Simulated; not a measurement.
# NbFBr, r2SCAN: a self-consistent calculation at fixed positions

Program: an electronic-structure code (development build), plane waves with its own PAW datasets. The system is an isolated atom, molecule or cluster in a periodic box.

## Input

Lengths are in Å, energies in eV and positions fractional. Keys for the starting density, mixing and convergence are left out.

```yaml
crystal:
  lattice:
    - [11.696441, 0.0, 0.0]
    - [0.0, 9.900603, 0.0]
    - [0.0, 0.0, 8.848015]
  atoms:
    - { symbol: Nb, position: [0.496251862, 0.61044994, 0.435892191], spin: 1 }
    - { symbol: F, position: [0.329739661, 0.549700765, 0.564107809] }
    - { symbol: Br, position: [0.670260339, 0.38955006, 0.490356477] }
kpoints:
  mp_grid: { grid: [1, 1, 1], shift: [0.0, 0.0, 0.0] }
magnetization:
  spin_polarized: true
scf:
  occupations: { method: fermi_dirac }
hamiltonian:
  pseudopotentials: { kind: paw }
  xc: r2scan
total_charge: 1
basis:
  ecutwfc: 500
```

## Result

- Free energy: -8155.8666 eV per cell, -2718.6222 eV per atom (its zero depends on the PAW datasets)
- Energy extrapolated to zero smearing: -8155.8468 eV per cell
- Valence electrons: 26
- k-points at the start of the run: 1
- Spin: collinear
- Total spin moment of the cell: about 2.0 μB

Electrons near each atom are the smooth valence density's integral over a sphere (radii in Å: Nb 1.40, F 0.96, Br 1.40). The spheres may overlap, only waves up to 11 Å⁻¹ are summed, and the values aren't ionic charges. The spin moments are the program's own, from other spheres that don't overlap.

| Atom | Electrons | Spin moment, μB |
|---|---|---|
| Nb 1 | 10.60 | 1.54 |
| F 2 | 6.53 | -0.14 |
| Br 3 | 5.77 | -0.44 |

Long-wave Fourier components of the smooth valence density, as its integral over the cell times exp(-iG·r), in electrons:

| h k l | d, Å | Re | Im |
|---|---|---|---|
| 1 0 0 | 11.696 | -17.9 | -0.79 |
| 0 1 0 | 9.901 | -20.4 | 5.09 |
| 0 0 1 | 8.848 | -22.8 | -1.82 |
| 1 1 0 | 7.557 | 19.1 | -3.96 |
| 1 -1 0 | 7.557 | 8.40 | 7.71 |
| 1 0 1 | 7.056 | 18.2 | 3.55 |
| 1 0 -1 | 7.056 | 13.0 | -2.26 |
| 0 1 1 | 6.597 | 19.3 | -3.49 |
| 0 1 -1 | 6.597 | 16.5 | -5.16 |
| 2 0 0 | 5.848 | 3.51 | 1.44 |
| 1 1 1 | 5.746 | -21.0 | 1.93 |
| 1 1 -1 | 5.746 | -12.6 | 4.85 |
| 1 -1 1 | 5.746 | -7.71 | -9.01 |
| 1 -1 -1 | 5.746 | -6.75 | -4.28 |

This state isn't known to be the ground state.
